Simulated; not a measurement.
# Rh3LaB, PBE: a self-consistent calculation at fixed positions

Program: an electronic-structure code (development build), plane waves with its own PAW datasets. The cell is strained, with displaced atoms. It was generated, and needn't be a real material.

## Input

Lengths are in Å, energies in eV and positions fractional. Keys for the starting density, mixing and convergence are left out.

```yaml
crystal:
  lattice:
    - [4.308808, -0.009939, -0.000654]
    - [-0.009939, 4.312062, -0.007139]
    - [-0.000654, -0.007139, 4.307222]
  atoms:
    - { symbol: Rh, position: [0.998416, 0.501295, 0.50173] }
    - { symbol: Rh, position: [0.509683, 0.009516, 0.503942] }
    - { symbol: Rh, position: [0.495108, 0.501765, 0.999508] }
    - { symbol: La, position: [0.007817, 0.006464, 0.994507] }
    - { symbol: B, position: [0.493237, 0.49397, 0.508093] }
kpoints:
  mp_grid: { grid: [4, 4, 4], shift: [0.5, 0.5, 0.0] }
magnetization:
  spin_polarized: false
scf:
  occupations: { method: fermi_dirac }
  lower_state_search: "off"
hamiltonian:
  pseudopotentials: { kind: paw }
  xc: pbe
basis:
  ecutwfc: 420
```

## Result

- Free energy: -25618.0823 eV per cell, -5123.6165 eV per atom (its zero depends on the PAW datasets)
- Energy extrapolated to zero smearing: -25618.0216 eV per cell
- Valence electrons: 65
- k-points at the start of the run: 32
- Spin: not polarised

Electrons near each atom are the smooth valence density's integral over a sphere (radii in Å: Rh 1.40, La 1.40, B 1.15). The spheres may overlap, only waves up to 11 Å⁻¹ are summed, and the values aren't ionic charges.

| Atom | Electrons |
|---|---|
| Rh 1 | 16.35 |
| Rh 2 | 16.36 |
| Rh 3 | 16.36 |
| La 4 | 8.35 |
| B 5 | 3.17 |

Long-wave Fourier components of the smooth valence density, as its integral over the cell times exp(-iG·r), in electrons:

| h k l | d, Å | Re | Im |
|---|---|---|---|
| 0 1 0 | 4.312 | -9.00 | -0.90 |
| 1 0 0 | 4.309 | -8.95 | 0.13 |
| 0 0 1 | 4.307 | -8.95 | 0.86 |
| 1 -1 0 | 3.055 | -5.41 | 0.23 |
| 0 1 -1 | 3.052 | -5.40 | 0.40 |
| 1 0 -1 | 3.047 | -5.41 | -1.13 |
| 1 0 1 | 3.046 | -5.42 | -1.36 |
| 0 1 1 | 3.042 | -5.35 | 0.76 |
| 1 1 0 | 3.041 | -5.35 | 1.26 |
| 1 -1 1 | 2.494 | 28.6 | 0.37 |
| 1 -1 -1 | 2.489 | 28.5 | 0.65 |
| 1 1 -1 | 2.487 | 28.4 | -1.07 |
| 1 1 1 | 2.481 | 28.3 | -1.35 |
| 0 2 0 | 2.156 | 24.7 | -1.28 |

This state isn't known to be the ground state.
